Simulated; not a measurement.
# P2K4Be, PBE0: a self-consistent calculation at fixed positions

Program: an electronic-structure code (development build), plane waves with its own PAW datasets. The cell is strained, with displaced atoms. It was generated, and needn't be a real material.

## Input

Lengths are in Å, energies in eV and positions fractional. Keys for the starting density, mixing and convergence are left out.

```yaml
crystal:
  lattice:
    - [5.534797, -0.098166, -0.053484]
    - [-2.852413, 4.859866, -0.003847]
    - [-0.023506, -3.260139, 8.380279]
  atoms:
    - { symbol: P, position: [0.022381, 0.142923, 0.240965] }
    - { symbol: P, position: [0.906798, 0.870211, 0.767044] }
    - { symbol: K, position: [0.385755, 0.701162, 0.115821] }
    - { symbol: K, position: [0.614037, 0.235945, 0.861905] }
    - { symbol: K, position: [0.195771, 0.439374, 0.624277] }
    - { symbol: K, position: [0.825237, 0.592029, 0.374317] }
    - { symbol: Be, position: [0.030896, 0.994161, 0.032301] }
kpoints:
  mp_grid: { grid: [3, 3, 1], shift: [0, 0, 0] }
magnetization:
  spin_polarized: false
scf:
  occupations: { method: methfessel_paxton, width: 0.0855 }
hamiltonian:
  pseudopotentials: { kind: paw }
  xc: pbe0
basis:
  ecutwfc: 420
```

## Result

The hybrid ran on the mesh above. Its free energy and density were then corrected to a 4×4×2 mesh, by adding the change that a PBE run showed between the two meshes.

- Free energy: -7763.2192 eV per cell, -1109.0313 eV per atom (its zero depends on the PAW datasets)
- Valence electrons: 48
- k-points at the start of the run: 5
- Spin: not polarised

Electrons near each atom are the smooth valence density's integral over a sphere (radii in Å: P 1.39, K 1.40, Be 1.31). The spheres may overlap, only waves up to 11 Å⁻¹ are summed, and the values aren't ionic charges.

| Atom | Electrons |
|---|---|
| P 1 | 4.62 |
| P 2 | 4.34 |
| K 3 | 7.86 |
| K 4 | 7.86 |
| K 5 | 7.85 |
| K 6 | 7.84 |
| Be 7 | 2.18 |

Long-wave Fourier components of the smooth valence density, as its integral over the cell times exp(-iG·r), in electrons:

| h k l | d, Å | Re | Im |
|---|---|---|---|
| 0 0 1 | 8.358 | 2.28 | 0.45 |
| 1 -1 0 | 4.790 | 0.89 | 2.99 |
| 0 1 -1 | 4.734 | 0.58 | -1.56 |
| 1 0 0 | 4.622 | 2.91 | 0.88 |
| 1 -1 1 | 4.524 | -2.83 | -0.23 |
| 0 1 0 | 4.470 | -7.45 | 0.67 |
| 1 0 -1 | 4.454 | -9.00 | 1.69 |
| 0 0 2 | 4.179 | -5.94 | -0.15 |
| 1 -1 -1 | 3.866 | -5.03 | 2.86 |
| 0 1 -2 | 3.840 | -8.71 | -0.93 |
| 1 0 1 | 3.731 | -8.20 | -1.75 |
| 1 0 -2 | 3.479 | 14.7 | -2.70 |
| 1 -1 2 | 3.475 | 17.6 | -1.28 |
| 0 1 1 | 3.448 | 15.1 | 0.88 |

This state isn't known to be the ground state.
